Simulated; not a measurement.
# GeCsI3, r2SCAN: a self-consistent calculation at fixed positions

Program: an electronic-structure code (development build), plane waves with its own PAW datasets. The cell is a known structure type with other elements put in, at an estimated volume, with no exact symmetry. It was generated, and needn't be a real material.

## Input

Lengths are in Å, energies in eV and positions fractional. Keys for the starting density, mixing and convergence are left out.

```yaml
crystal:
  lattice:
    - [6.09294586, 0.11552489, 0.04439873]
    - [0.11552489, 6.26432579, -0.05002136]
    - [0.04439873, -0.05002136, 6.12670458]
  atoms:
    - { symbol: Ge, position: [0.057154, 0.979082, 0.012289] }
    - { symbol: Cs, position: [0.496334, 0.529847, 0.482506] }
    - { symbol: I, position: [0.505372, 0.017372, 0.003245] }
    - { symbol: I, position: [0.000689, 0.587798, 0.025996] }
    - { symbol: I, position: [0.100503, 0.977964, 0.482945] }
kpoints:
  mp_grid: { grid: [3, 3, 3], shift: [0.5, 0.0, 0.0] }
magnetization:
  spin_polarized: false
scf:
  occupations: { method: fermi_dirac }
  lower_state_search: "off"
hamiltonian:
  pseudopotentials: { kind: paw }
  xc: r2scan
basis:
  ecutwfc: 500
```

## Result

- Free energy: -32577.0662 eV per cell, -6515.4132 eV per atom (its zero depends on the PAW datasets)
- Energy extrapolated to zero smearing: -32577.0662 eV per cell
- Valence electrons: 74
- k-points at the start of the run: 14
- Spin: not polarised

Electrons near each atom are the smooth valence density's integral over a sphere (radii in Å: Ge 1.40, Cs 1.40, I 1.40). The spheres may overlap, only waves up to 11 Å⁻¹ are summed, and the values aren't ionic charges.

| Atom | Electrons |
|---|---|
| Ge 1 | 12.65 |
| Cs 2 | 6.67 |
| I 3 | 15.11 |
| I 4 | 15.17 |
| I 5 | 15.10 |

Long-wave Fourier components of the smooth valence density, as its integral over the cell times exp(-iG·r), in electrons:

| h k l | d, Å | Re | Im |
|---|---|---|---|
| 0 1 0 | 6.260 | 22.8 | 11.1 |
| 0 0 1 | 6.126 | 20.5 | -5.96 |
| 1 0 0 | 6.089 | 17.0 | -12.8 |
| 1 1 0 | 4.449 | 3.53 | -0.82 |
| 0 1 -1 | 4.415 | 3.78 | 4.19 |
| 1 0 1 | 4.351 | 3.74 | 0.99 |
| 0 1 1 | 4.343 | 6.75 | 3.86 |
| 1 0 -1 | 4.287 | 6.00 | 7.36 |
| 1 -1 0 | 4.285 | 0.17 | -20.9 |
| 1 1 -1 | 3.601 | -25.5 | 12.0 |
| 1 1 1 | 3.599 | -25.1 | 11.0 |
| 1 -1 1 | 3.548 | -26.2 | -4.67 |
| 1 -1 -1 | 3.476 | -21.5 | -4.25 |
| 0 2 0 | 3.130 | 37.4 | -7.57 |

This state isn't known to be the ground state.
